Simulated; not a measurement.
# O4Cl2Ru2Bi2, a composed functional: a self-consistent calculation at fixed positions

Program: an electronic-structure code (development build), plane waves with its own PAW datasets. The cell is a known structure type with other elements put in, at an estimated volume. It was generated, and needn't be a real material.

## Input

Lengths are in Å, energies in eV and positions fractional. Keys for the starting density, mixing and convergence are left out.

```yaml
crystal:
  lattice:
    - [7.38444229, 0.0, 0.0]
    - [0.0, 4.0287534, 0.0]
    - [-1.17860318, 0.0, 5.77802096]
  atoms:
    - { symbol: O, position: [0.864, 0.25, 0.513] }
    - { symbol: O, position: [0.136, 0.75, 0.487] }
    - { symbol: O, position: [0.4, 0.25, 0.555] }
    - { symbol: O, position: [0.6, 0.75, 0.445] }
    - { symbol: Cl, position: [0.8182, 0.75, 0.036] }
    - { symbol: Cl, position: [0.1818, 0.25, 0.964] }
    - { symbol: Ru, position: [0.9092, 0.75, 0.6637] }
    - { symbol: Ru, position: [0.0908, 0.25, 0.3363] }
    - { symbol: Bi, position: [0.5954, 0.25, 0.3101] }
    - { symbol: Bi, position: [0.4046, 0.75, 0.6899] }
kpoints:
  mp_grid: { grid: [3, 5, 3], shift: [0.5, 0.0, 0.5] }
magnetization:
  spin_polarized: false
scf:
  occupations: { method: fermi_dirac }
  lower_state_search: "off"
hamiltonian:
  pseudopotentials: { kind: paw }
  xc: { exchange: r2scan, correlation: pbe }
basis:
  ecutwfc: 500
```

## Result

- Free energy: -41035.4635 eV per cell, -4103.5463 eV per atom (its zero depends on the PAW datasets)
- Energy extrapolated to zero smearing: -41035.3420 eV per cell
- Valence electrons: 100
- k-points at the start of the run: 15
- Spin: not polarised

Electrons near each atom are the smooth valence density's integral over a sphere (radii in Å: O 0.95, Cl 1.28, Ru 1.40, Bi 1.40). The spheres may overlap, only waves up to 11 Å⁻¹ are summed, and the values aren't ionic charges.

| Atom | Electrons |
|---|---|
| O 1 | 5.71 |
| O 2 | 5.71 |
| O 3 | 5.78 |
| O 4 | 5.78 |
| Cl 5 | 6.26 |
| Cl 6 | 6.26 |
| Ru 7 | 14.82 |
| Ru 8 | 14.82 |
| Bi 9 | 12.84 |
| Bi 10 | 12.84 |

Long-wave Fourier components of the smooth valence density, as its integral over the cell times exp(-iG·r), in electrons:

| h k l | d, Å | Re | Im |
|---|---|---|---|
| 1 0 0 | 7.235 | 6.34 | 0.00 |
| 0 0 1 | 5.778 | -33.2 | 0.00 |
| 1 0 -1 | 5.032 | -2.37 | 0.00 |
| 1 0 1 | 4.130 | 3.88 | 0.00 |
| 2 0 0 | 3.618 | 11.9 | 0.00 |
| 1 1 0 | 3.520 | -7.78 | 0.00 |
| 1 -1 0 | 3.520 | 7.78 | 0.00 |
| 2 0 -1 | 3.386 | 20.7 | 0.00 |
| 0 1 1 | 3.305 | -28.1 | 0.00 |
| 0 1 -1 | 3.305 | 28.1 | 0.00 |
| 1 1 -1 | 3.145 | -3.05 | 0.00 |
| 1 -1 -1 | 3.145 | 3.05 | 0.00 |
| 1 0 -2 | 2.889 | 0.98 | 0.00 |
| 0 0 2 | 2.889 | 1.67 | 0.00 |

This state isn't known to be the ground state.
